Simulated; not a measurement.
# PtBi2I6, PBE: a self-consistent calculation at fixed positions

Program: an electronic-structure code (development build), plane waves with its own PAW datasets. The cell is a known structure type with other elements put in, at an estimated volume. It was generated, and needn't be a real material.

## Input

Lengths are in Å, energies in eV and positions fractional. Keys for the starting density, mixing and convergence are left out.

```yaml
crystal:
  lattice:
    - [0.0, 5.539406, 5.539406]
    - [5.539406, 0.0, 5.539406]
    - [5.539406, 5.539406, 0.0]
  atoms:
    - { symbol: Pt, position: [0.0, 0.0, 0.0] }
    - { symbol: Bi, position: [0.25, 0.25, 0.25] }
    - { symbol: Bi, position: [0.75, 0.75, 0.75] }
    - { symbol: I, position: [0.765, 0.235, 0.235] }
    - { symbol: I, position: [0.235, 0.765, 0.235] }
    - { symbol: I, position: [0.235, 0.765, 0.765] }
    - { symbol: I, position: [0.765, 0.235, 0.765] }
    - { symbol: I, position: [0.235, 0.235, 0.765] }
    - { symbol: I, position: [0.765, 0.765, 0.235] }
kpoints:
  mp_grid: { grid: [3, 3, 3], shift: [0.0, 0.0, 0.0] }
magnetization:
  spin_polarized: false
scf:
  occupations: { method: fermi_dirac, width: 0.0105 }
  lower_state_search: "off"
hamiltonian:
  pseudopotentials: { kind: paw }
  xc: pbe
basis:
  ecutwfc: 420
```

## Result

- Free energy: -82391.5638 eV per cell, -9154.6182 eV per atom (its zero depends on the PAW datasets)
- Energy extrapolated to zero smearing: -82391.5605 eV per cell
- Valence electrons: 150
- k-points at the start of the run: 4
- Spin: not polarised

Electrons near each atom are the smooth valence density's integral over a sphere (radii in Å: Pt 1.40, Bi 1.40, I 1.40). The spheres may overlap, only waves up to 11 Å⁻¹ are summed, and the values aren't ionic charges.

| Atom | Electrons |
|---|---|
| Pt 1 | 17.22 |
| Bi 2 | 12.52 |
| Bi 3 | 12.52 |
| I 4 | 15.05 |
| I 5 | 15.05 |
| I 6 | 15.05 |
| I 7 | 15.05 |
| I 8 | 15.05 |
| I 9 | 15.05 |

Long-wave Fourier components of the smooth valence density, as its integral over the cell times exp(-iG·r), in electrons:

| h k l | d, Å | Re | Im |
|---|---|---|---|
| 0 0 1 | 6.396 | 24.3 | 0.00 |
| 0 1 0 | 6.396 | 24.3 | 0.00 |
| 1 0 0 | 6.396 | 24.3 | 0.00 |
| 1 1 1 | 6.396 | 24.3 | 0.00 |
| 0 1 1 | 5.539 | 20.3 | 0.00 |
| 1 0 1 | 5.539 | 20.3 | 0.00 |
| 1 1 0 | 5.539 | 20.3 | 0.00 |
| 0 1 -1 | 3.917 | 9.08 | 0.00 |
| 1 0 -1 | 3.917 | 9.08 | 0.00 |
| 1 1 2 | 3.917 | 9.08 | 0.00 |
| 1 2 1 | 3.917 | 9.08 | 0.00 |
| 1 -1 0 | 3.917 | 9.08 | 0.00 |
| 2 1 1 | 3.917 | 9.08 | 0.00 |
| 0 1 2 | 3.340 | 9.83 | 0.00 |

This state isn't known to be the ground state.
